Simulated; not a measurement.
# Er2BaNiO5, PBE: a self-consistent calculation at fixed positions

Program: an electronic-structure code (development build), plane waves with its own PAW datasets. The cell is strained, with displaced atoms. It was generated, and needn't be a real material.

## Input

Lengths are in Å, energies in eV and positions fractional. Keys for the starting density, mixing and convergence are left out.

```yaml
crystal:
  lattice:
    - [0.128548, 5.762058, -0.023123]
    - [3.715722, 0.083958, -0.091287]
    - [2.059577, 2.945747, -5.796651]
  atoms:
    - { symbol: Er, position: [0.199927, 0.203345, 0.588836] }
    - { symbol: Er, position: [0.78995, 0.810121, 0.406118] }
    - { symbol: Ba, position: [0.491946, 0.998532, 0.00018] }
    - { symbol: Ni, position: [0.999821, 0.484028, 0.0034] }
    - { symbol: O, position: [0.396851, 0.671248, 0.690354] }
    - { symbol: O, position: [0.916827, 0.654554, 0.685777] }
    - { symbol: O, position: [0.616387, 0.348733, 0.303741] }
    - { symbol: O, position: [0.086555, 0.340402, 0.306521] }
    - { symbol: O, position: [0.005883, 0.004356, 0.995595] }
kpoints:
  mp_grid: { grid: [4, 5, 3], shift: [0.5, 0.5, 0.0] }
magnetization:
  spin_polarized: false
scf:
  occupations: { method: fermi_dirac }
  lower_state_search: "off"
hamiltonian:
  pseudopotentials: { kind: paw }
  xc: pbe
basis:
  ecutwfc: 420
```

## Result

- Free energy: -38807.5703 eV per cell, -4311.9523 eV per atom (its zero depends on the PAW datasets)
- Energy extrapolated to zero smearing: -38806.9659 eV per cell
- Valence electrons: 102
- k-points at the start of the run: 30
- Spin: not polarised

Electrons near each atom are the smooth valence density's integral over a sphere (radii in Å: Er 1.40, Ba 1.40, Ni 1.38, O 0.95). The spheres may overlap, only waves up to 11 Å⁻¹ are summed, and the values aren't ionic charges.

| Atom | Electrons |
|---|---|
| Er 1 | 20.18 |
| Er 2 | 20.22 |
| Ba 3 | 7.38 |
| Ni 4 | 18.07 |
| O 5 | 5.65 |
| O 6 | 5.63 |
| O 7 | 5.65 |
| O 8 | 5.64 |
| O 9 | 5.76 |

Long-wave Fourier components of the smooth valence density, as its integral over the cell times exp(-iG·r), in electrons:

| h k l | d, Å | Re | Im |
|---|---|---|---|
| 0 0 1 | 5.734 | -11.1 | -0.88 |
| 1 0 1 | 5.159 | 26.5 | -0.55 |
| 1 0 0 | 5.133 | 26.4 | 0.06 |
| 0 1 1 | 3.581 | -9.20 | -1.28 |
| 0 1 0 | 3.481 | -5.27 | -1.73 |
| 1 0 2 | 3.194 | -9.26 | -2.24 |
| 1 1 1 | 3.184 | 16.3 | -1.35 |
| 1 0 -1 | 3.175 | -9.69 | -0.41 |
| 1 -1 0 | 3.057 | 15.2 | 3.32 |
| 2 0 1 | 2.879 | 31.4 | 2.64 |
| 0 0 2 | 2.867 | 19.2 | -0.53 |
| 1 1 2 | 2.838 | -35.8 | -0.51 |
| 1 -1 -1 | 2.739 | -34.6 | -0.22 |
| 1 1 0 | 2.732 | -33.3 | -2.40 |

This state isn't known to be the ground state.
